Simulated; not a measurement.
# Rh5Y, r2SCAN with spin-orbit coupling: a self-consistent calculation at fixed positions

Program: an electronic-structure code (development build), plane waves with its own PAW datasets. The cell is a known structure type with other elements put in, then strained and with its atoms displaced. It was generated, and needn't be a real material.

## Input

Lengths are in Å, energies in eV and positions fractional. Keys for the starting density, mixing and convergence are left out.

```yaml
crystal:
  lattice:
    - [5.194991, -0.035964, -0.043635]
    - [-2.628642, 4.439779, 0.022234]
    - [-0.035813, 0.000395, 4.164319]
  atoms:
    - { symbol: Rh, position: [0.51062, 0.990434, 0.490996] }
    - { symbol: Rh, position: [0.490896, 0.489106, 0.498349] }
    - { symbol: Rh, position: [0.964873, 0.459944, 0.505999] }
    - { symbol: "Y", position: [0.948106, 0.978713, 0.027329] }
    - { symbol: Rh, position: [0.300501, 0.655806, 0.027456] }
    - { symbol: Rh, position: [0.651987, 0.327757, 0.07536] }
kpoints:
  mp_grid: { grid: [4, 4, 4], shift: [0.5, 0.5, 0.5] }
magnetization:
  noncollinear: true
  spin_orbit: true
scf:
  occupations: { method: cold, width: 0.076 }
hamiltonian:
  pseudopotentials: { kind: paw_fr }
  xc: r2scan
basis:
  ecutwfc: 500
```

## Result

- Free energy: -35897.1242 eV per cell, -5982.8540 eV per atom (its zero depends on the PAW datasets)
- Energy extrapolated to zero smearing: -35897.1239 eV per cell
- Valence electrons: 96
- k-points at the start of the run: 32
- Spin: spinor wavefunctions, with every site's spin moment under 0.01 μB

Electrons near each atom are the smooth valence density's integral over a sphere (radii in Å: Rh 1.40, Y 1.40). The spheres may overlap, only waves up to 11 Å⁻¹ are summed, and the values aren't ionic charges.

| Atom | Electrons |
|---|---|
| Rh 1 | 16.81 |
| Rh 2 | 16.67 |
| Rh 3 | 16.81 |
| Y 4 | 8.87 |
| Rh 5 | 16.60 |
| Rh 6 | 16.92 |

Long-wave Fourier components of the smooth valence density, as its integral over the cell times exp(-iG·r), in electrons:

| h k l | d, Å | Re | Im |
|---|---|---|---|
| 1 -1 0 | 4.506 | -20.7 | 2.06 |
| 1 0 0 | 4.452 | -19.0 | 3.69 |
| 0 1 0 | 4.421 | -19.7 | -3.20 |
| 0 0 1 | 4.164 | -7.73 | -9.93 |
| 1 -1 -1 | 3.081 | 7.70 | -3.35 |
| 1 0 -1 | 3.063 | 4.58 | -6.86 |
| 1 -1 1 | 3.036 | 2.17 | 1.84 |
| 0 1 1 | 3.031 | 2.55 | 5.44 |
| 0 1 -1 | 3.031 | 7.68 | 2.27 |
| 1 0 1 | 3.019 | 9.48 | 0.61 |
| 2 -1 0 | 2.597 | 12.3 | 2.67 |
| 1 -2 0 | 2.579 | 13.2 | 0.99 |
| 1 1 0 | 2.548 | 13.3 | 2.50 |
| 2 -2 0 | 2.253 | 19.9 | -2.61 |

This state isn't known to be the ground state.
